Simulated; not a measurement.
# Bi6Si2Al7, a composed functional: a self-consistent calculation at fixed positions

Program: an electronic-structure code (development build), plane waves with its own PAW datasets. The cell is a known structure type with other elements put in, at an estimated volume. It was generated, and needn't be a real material.

## Input

Lengths are in Å, energies in eV and positions fractional. Keys for the starting density, mixing and convergence are left out.

```yaml
crystal:
  lattice:
    - [6.552839, 4.28011, 0.0]
    - [6.552839, -4.28011, 0.0]
    - [2.472932, 0.0, -6.204733]
  atoms:
    - { symbol: Bi, position: [0.114, 0.114, 0.951] }
    - { symbol: Bi, position: [0.886, 0.886, 0.049] }
    - { symbol: Bi, position: [0.3578, 0.8732, 0.4211] }
    - { symbol: Bi, position: [0.1268, 0.6422, 0.5789] }
    - { symbol: Bi, position: [0.6422, 0.1268, 0.5789] }
    - { symbol: Bi, position: [0.8732, 0.3578, 0.4211] }
    - { symbol: Si, position: [0.6491, 0.6491, 0.895] }
    - { symbol: Si, position: [0.3509, 0.3509, 0.105] }
    - { symbol: Al, position: [0.303, 0.303, 0.887] }
    - { symbol: Al, position: [0.697, 0.697, 0.113] }
    - { symbol: Al, position: [0.479, 0.143, 0.272] }
    - { symbol: Al, position: [0.857, 0.521, 0.728] }
    - { symbol: Al, position: [0.521, 0.857, 0.728] }
    - { symbol: Al, position: [0.143, 0.479, 0.272] }
    - { symbol: Al, position: [0.5, 0.5, 0.0] }
kpoints:
  mp_grid: { grid: [3, 3, 3], shift: [0.0, 0.0, 0.0] }
magnetization:
  spin_polarized: false
scf:
  occupations: { method: fermi_dirac, width: 0.0197 }
  lower_state_search: "off"
hamiltonian:
  pseudopotentials: { kind: paw }
  xc: { exchange: { rpw86: 0.23, pbe: 0.77 }, correlation: lyp }
basis:
  ecutwfc: 420
```

## Result

- Free energy: -79427.6171 eV per cell, -5295.1745 eV per atom (its zero depends on the PAW datasets)
- Energy extrapolated to zero smearing: -79427.6119 eV per cell
- Valence electrons: 119
- k-points at the start of the run: 10
- Spin: not polarised

Electrons near each atom are the smooth valence density's integral over a sphere (radii in Å: Bi 1.40, Si 1.40, Al 1.40). The spheres may overlap, only waves up to 11 Å⁻¹ are summed, and the values aren't ionic charges.

| Atom | Electrons |
|---|---|
| Bi 1 | 13.06 |
| Bi 2 | 13.06 |
| Bi 3 | 13.10 |
| Bi 4 | 13.10 |
| Bi 5 | 13.10 |
| Bi 6 | 13.10 |
| Si 7 | 5.30 |
| Si 8 | 5.30 |
| Al 9 | 2.91 |
| Al 10 | 2.91 |
| Al 11 | 2.90 |
| Al 12 | 2.90 |
| Al 13 | 2.90 |
| Al 14 | 2.90 |
| Al 15 | 3.21 |

Long-wave Fourier components of the smooth valence density, as its integral over the cell times exp(-iG·r), in electrons:

| h k l | d, Å | Re | Im |
|---|---|---|---|
| 0 1 0 | 7.003 | 12.4 | 0.00 |
| 1 0 0 | 7.003 | 12.4 | 0.00 |
| 0 0 1 | 6.205 | -11.5 | 0.00 |
| 1 1 0 | 6.087 | 0.57 | 0.00 |
| 1 1 1 | 5.475 | -11.5 | 0.00 |
| 0 1 1 | 5.229 | 10.6 | 0.00 |
| 1 0 1 | 5.229 | 10.6 | 0.00 |
| 1 -1 0 | 4.280 | -15.0 | 0.00 |
| 0 1 -1 | 4.219 | 9.41 | 0.00 |
| 1 0 -1 | 4.219 | 9.41 | 0.00 |
| 1 2 1 | 3.755 | -2.57 | 0.00 |
| 2 1 1 | 3.755 | -2.57 | 0.00 |
| 1 1 -1 | 3.712 | 5.89 | 0.00 |
| 1 2 0 | 3.667 | -5.28 | 0.00 |

This state isn't known to be the ground state.
